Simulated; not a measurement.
# Cd4P6Br2, a composed functional: a self-consistent calculation at fixed positions

Program: an electronic-structure code (development build), plane waves with its own PAW datasets. The cell is strained, with displaced atoms. It was generated, and needn't be a real material.

## Input

Lengths are in Å, energies in eV and positions fractional. Keys for the starting density, mixing and convergence are left out.

```yaml
crystal:
  lattice:
    - [4.032021, 4.435124, -0.054775]
    - [4.10794, -4.502598, -0.08411]
    - [1.485061, -0.03518, -7.534544]
  atoms:
    - { symbol: Cd, position: [0.175198, 0.906393, 0.975582] }
    - { symbol: Cd, position: [0.829026, 0.156413, 0.494321] }
    - { symbol: Cd, position: [0.604276, 0.346039, 0.945538] }
    - { symbol: Cd, position: [0.358425, 0.660247, 0.421983] }
    - { symbol: P, position: [0.196878, 0.123007, 0.688419] }
    - { symbol: P, position: [0.137304, 0.174024, 0.194649] }
    - { symbol: P, position: [0.067923, 0.47817, 0.004002] }
    - { symbol: P, position: [0.452597, 0.028303, 0.450401] }
    - { symbol: P, position: [0.401089, 0.292111, 0.19221] }
    - { symbol: P, position: [0.334583, 0.372699, 0.712109] }
    - { symbol: Br, position: [0.650194, 0.8837, 0.926433] }
    - { symbol: Br, position: [0.906278, 0.641486, 0.401109] }
kpoints:
  mp_grid: { grid: [3, 3, 3], shift: [0.5, 0.0, 0.0] }
magnetization:
  spin_polarized: false
scf:
  occupations: { method: fermi_dirac }
  lower_state_search: "off"
hamiltonian:
  pseudopotentials: { kind: paw }
  xc: { exchange: r2scan, correlation: pbe }
basis:
  ecutwfc: 500
```

## Result

- Free energy: -43206.1438 eV per cell, -3600.5120 eV per atom (its zero depends on the PAW datasets)
- Energy extrapolated to zero smearing: -43206.1342 eV per cell
- Valence electrons: 124
- k-points at the start of the run: 14
- Spin: not polarised

Electrons near each atom are the smooth valence density's integral over a sphere (radii in Å: Cd 1.40, P 1.39, Br 1.40). The spheres may overlap, only waves up to 11 Å⁻¹ are summed, and the values aren't ionic charges.

| Atom | Electrons |
|---|---|
| Cd 1 | 18.84 |
| Cd 2 | 18.69 |
| Cd 3 | 19.01 |
| Cd 4 | 18.78 |
| P 5 | 5.40 |
| P 6 | 5.52 |
| P 7 | 4.33 |
| P 8 | 4.70 |
| P 9 | 5.85 |
| P 10 | 5.27 |
| Br 11 | 6.12 |
| Br 12 | 6.12 |

Long-wave Fourier components of the smooth valence density, as its integral over the cell times exp(-iG·r), in electrons:

| h k l | d, Å | Re | Im |
|---|---|---|---|
| 0 0 1 | 7.508 | 1.98 | -2.46 |
| 0 1 0 | 5.989 | 6.50 | -10.2 |
| 1 0 0 | 5.899 | -8.87 | -10.3 |
| 0 1 1 | 5.102 | 11.5 | 1.61 |
| 1 0 1 | 5.024 | -9.66 | -8.88 |
| 1 -1 0 | 4.468 | -9.52 | -4.27 |
| 0 1 -1 | 4.351 | -5.53 | -7.55 |
| 1 0 -1 | 4.330 | 1.75 | -5.55 |
| 1 1 0 | 3.979 | 42.0 | -0.41 |
| 1 1 1 | 3.868 | -3.49 | -1.02 |
| 1 -1 -1 | 3.850 | 0.07 | -50.2 |
| 1 -1 1 | 3.830 | 19.6 | -43.1 |
| 0 0 2 | 3.754 | 50.2 | 29.8 |
| 0 1 2 | 3.442 | -3.99 | -5.90 |

This state isn't known to be the ground state.
